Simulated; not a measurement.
# ICsCl2, r2SCAN: a self-consistent calculation at fixed positions

Program: an electronic-structure code (development build), plane waves with its own PAW datasets. The cell is strained, with displaced atoms. It was generated, and needn't be a real material.

## Input

Lengths are in Å, energies in eV and positions fractional. Keys for the starting density, mixing and convergence are left out.

```yaml
crystal:
  lattice:
    - [5.500866, 0.048707, 0.006667]
    - [1.866799, 5.066105, 0.111317]
    - [1.838361, 1.377681, 5.096101]
  atoms:
    - { symbol: I, position: [0.530629, 0.500968, 0.48283] }
    - { symbol: Cs, position: [0.033941, 0.97168, 0.017817] }
    - { symbol: Cl, position: [0.28981, 0.275574, 0.30407] }
    - { symbol: Cl, position: [0.696723, 0.730003, 0.702268] }
kpoints:
  mp_grid: { grid: [4, 4, 4], shift: [0.0, 0.5, 0.0] }
magnetization:
  spin_polarized: false
scf:
  occupations: { method: methfessel_paxton, width: 0.0117 }
  lower_state_search: "off"
hamiltonian:
  pseudopotentials: { kind: paw }
  xc: r2scan
basis:
  ecutwfc: 500
```

## Result

- Free energy: -15386.1284 eV per cell, -3846.5321 eV per atom (its zero depends on the PAW datasets)
- Energy extrapolated to zero smearing: -15386.1284 eV per cell
- Valence electrons: 40
- k-points at the start of the run: 32
- Spin: not polarised

Electrons near each atom are the smooth valence density's integral over a sphere (radii in Å: I 1.40, Cs 1.40, Cl 1.28). The spheres may overlap, only waves up to 11 Å⁻¹ are summed, and the values aren't ionic charges.

| Atom | Electrons |
|---|---|
| I 1 | 14.95 |
| Cs 2 | 6.68 |
| Cl 3 | 6.17 |
| Cl 4 | 6.17 |

Long-wave Fourier components of the smooth valence density, as its integral over the cell times exp(-iG·r), in electrons:

| h k l | d, Å | Re | Im |
|---|---|---|---|
| 0 0 1 | 5.063 | -11.4 | -2.09 |
| 1 0 0 | 5.003 | -11.0 | 1.21 |
| 0 1 0 | 4.850 | -9.55 | 1.08 |
| 1 1 1 | 4.136 | -1.04 | 0.48 |
| 0 1 1 | 4.124 | 8.48 | 1.91 |
| 1 0 1 | 4.065 | 8.90 | -2.72 |
| 1 1 0 | 4.062 | 8.11 | -2.82 |
| 1 0 -1 | 3.204 | 20.9 | -2.96 |
| 0 1 -1 | 3.097 | 20.3 | -0.24 |
| 1 -1 0 | 3.096 | 20.1 | -2.66 |
| 1 1 2 | 2.729 | 14.7 | -0.46 |
| 2 1 1 | 2.692 | 14.1 | -3.28 |
| 1 -1 -1 | 2.682 | -7.32 | 1.86 |
| 1 1 -1 | 2.666 | -6.88 | 2.79 |

This state isn't known to be the ground state.
